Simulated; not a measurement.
# Sn2Mg4, PBE: a self-consistent calculation at fixed positions

Program: an electronic-structure code (development build), plane waves with its own PAW datasets. The cell is strained, with displaced atoms. It was generated, and needn't be a real material.

## Input

Lengths are in Å, energies in eV and positions fractional. Keys for the starting density, mixing and convergence are left out.

```yaml
crystal:
  lattice:
    - [-3.398963, 6.860786, 3.456965]
    - [3.418919, 0.023788, 3.429345]
    - [3.42732, 3.436878, 0.015388]
  atoms:
    - { symbol: Sn, position: [0.991746, 0.019131, 0.001185] }
    - { symbol: Sn, position: [0.498296, 0.513898, 0.993021] }
    - { symbol: Mg, position: [0.120276, 0.373815, 0.230127] }
    - { symbol: Mg, position: [0.624949, 0.885394, 0.247438] }
    - { symbol: Mg, position: [0.364709, 0.115805, 0.785208] }
    - { symbol: Mg, position: [0.872684, 0.609845, 0.755712] }
kpoints:
  mp_grid: { grid: [3, 5, 5], shift: [0.5, 0.5, 0.5] }
magnetization:
  spin_polarized: false
scf:
  occupations: { method: fermi_dirac }
  lower_state_search: "off"
hamiltonian:
  pseudopotentials: { kind: paw }
  xc: pbe
basis:
  ecutwfc: 420
```

## Result

- Free energy: -19744.7033 eV per cell, -3290.7839 eV per atom (its zero depends on the PAW datasets)
- Energy extrapolated to zero smearing: -19744.6933 eV per cell
- Valence electrons: 68
- k-points at the start of the run: 38
- Spin: not polarised

Electrons near each atom are the smooth valence density's integral over a sphere (radii in Å: Sn 1.40, Mg 1.40). The spheres may overlap, only waves up to 11 Å⁻¹ are summed, and the values aren't ionic charges.

| Atom | Electrons |
|---|---|
| Sn 1 | 12.41 |
| Sn 2 | 12.38 |
| Mg 3 | 8.83 |
| Mg 4 | 8.84 |
| Mg 5 | 8.82 |
| Mg 6 | 8.85 |

Long-wave Fourier components of the smooth valence density, as its integral over the cell times exp(-iG·r), in electrons:

| h k l | d, Å | Re | Im |
|---|---|---|---|
| 1 0 0 | 7.916 | 0.50 | 0.41 |
| 0 1 1 | 4.134 | 0.14 | -3.28 |
| 1 0 1 | 4.129 | 0.03 | -1.52 |
| 0 1 0 | 4.122 | 0.17 | -1.00 |
| 1 1 1 | 3.974 | 19.1 | -1.16 |
| 2 0 0 | 3.958 | 19.3 | 1.20 |
| 0 0 1 | 3.950 | 23.2 | 0.23 |
| 1 -1 0 | 3.937 | 18.6 | 2.73 |
| 1 1 0 | 3.429 | -11.5 | -2.86 |
| 2 0 1 | 3.428 | -11.4 | 0.73 |
| 1 -1 -1 | 3.418 | -11.5 | 1.18 |
| 2 1 1 | 3.161 | -0.69 | 1.75 |
| 1 0 -1 | 3.139 | -0.60 | -1.02 |
| 2 -1 0 | 3.129 | -0.77 | 0.20 |

This state isn't known to be the ground state.
